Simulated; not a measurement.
# K2ScF6NaMn2As2Li2, r2SCAN: a self-consistent calculation at fixed positions

Program: an electronic-structure code (development build), plane waves with its own PAW datasets. The cell is a stack of two films. It was generated, and needn't be a real material.

## Input

Lengths are in Å, energies in eV and positions fractional. Keys for the starting density, mixing and convergence are left out.

```yaml
crystal:
  lattice:
    - [5.789857, 0.097218, 0.175815]
    - [-0.098433, -5.955145, -0.120467]
    - [0.232815, 0.157555, 7.799394]
  atoms:
    - { symbol: K, position: [0.387925, 0.724615, 0.12855] }
    - { symbol: K, position: [0.878759, 0.250856, 0.139072] }
    - { symbol: Sc, position: [0.391998, 0.234521, 0.39911] }
    - { symbol: F, position: [0.627855, 0.481463, 0.400365] }
    - { symbol: F, position: [0.628361, 0.013784, 0.403761] }
    - { symbol: F, position: [0.168056, 0.00662, 0.39635] }
    - { symbol: F, position: [0.160145, 0.476393, 0.405468] }
    - { symbol: F, position: [0.893537, 0.74451, 0.126123] }
    - { symbol: F, position: [0.398624, 0.233353, 0.150834] }
    - { symbol: Na, position: [0.896789, 0.737546, 0.395958] }
    - { symbol: Mn, position: [0.717094, 0.940958, 0.890471] }
    - { symbol: Mn, position: [0.218414, 0.946916, 0.891251] }
    - { symbol: As, position: [0.469746, 0.692828, 0.6906] }
    - { symbol: As, position: [0.976586, 0.164423, 0.702706] }
    - { symbol: Li, position: [0.716585, 0.455811, 0.876859] }
    - { symbol: Li, position: [0.206692, 0.43223, 0.894341] }
kpoints:
  mp_grid: { grid: [3, 3, 3], shift: [0.5, 0.5, 0.5] }
magnetization:
  spin_polarized: false
scf:
  occupations: { method: fermi_dirac }
  lower_state_search: "off"
hamiltonian:
  pseudopotentials: { kind: paw }
  xc: r2scan
basis:
  ecutwfc: 500
```

## Result

- Free energy: -29526.3727 eV per cell, -1845.3983 eV per atom (its zero depends on the PAW datasets)
- Energy extrapolated to zero smearing: -29526.2177 eV per cell
- Valence electrons: 146
- k-points at the start of the run: 14
- Spin: not polarised

Electrons near each atom are the smooth valence density's integral over a sphere (radii in Å: K 1.40, Sc 1.40, F 0.96, Na 1.40, Mn 1.40, As 1.40, Li 1.40). The spheres may overlap, only waves up to 11 Å⁻¹ are summed, and the values aren't ionic charges.

| Atom | Electrons |
|---|---|
| K 1 | 7.93 |
| K 2 | 7.90 |
| Sc 3 | 10.55 |
| F 4 | 6.77 |
| F 5 | 6.76 |
| F 6 | 6.80 |
| F 7 | 6.76 |
| F 8 | 6.68 |
| F 9 | 6.75 |
| Na 10 | 8.56 |
| Mn 11 | 14.23 |
| Mn 12 | 14.19 |
| As 13 | 13.92 |
| As 14 | 14.01 |
| Li 15 | 2.65 |
| Li 16 | 2.67 |

Long-wave Fourier components of the smooth valence density, as its integral over the cell times exp(-iG·r), in electrons:

| h k l | d, Å | Re | Im |
|---|---|---|---|
| 0 0 1 | 7.784 | -1.00 | -1.07 |
| 0 1 0 | 5.949 | 22.4 | 5.07 |
| 1 0 0 | 5.780 | -3.22 | -2.61 |
| 0 1 -1 | 4.818 | 22.4 | -6.41 |
| 1 0 1 | 4.778 | 2.26 | 4.90 |
| 0 1 1 | 4.641 | 6.65 | 22.4 |
| 1 0 -1 | 4.514 | 3.98 | 0.20 |
| 1 -1 0 | 4.212 | 14.3 | 9.39 |
| 1 1 0 | 4.082 | 3.14 | -8.15 |
| 0 0 2 | 3.892 | -4.66 | 27.0 |
| 1 -1 1 | 3.820 | -37.5 | 4.38 |
| 1 1 1 | 3.638 | 28.6 | 15.0 |
| 1 -1 -1 | 3.600 | 20.8 | 0.85 |
| 1 1 -1 | 3.593 | -20.6 | -19.9 |

This state isn't known to be the ground state.
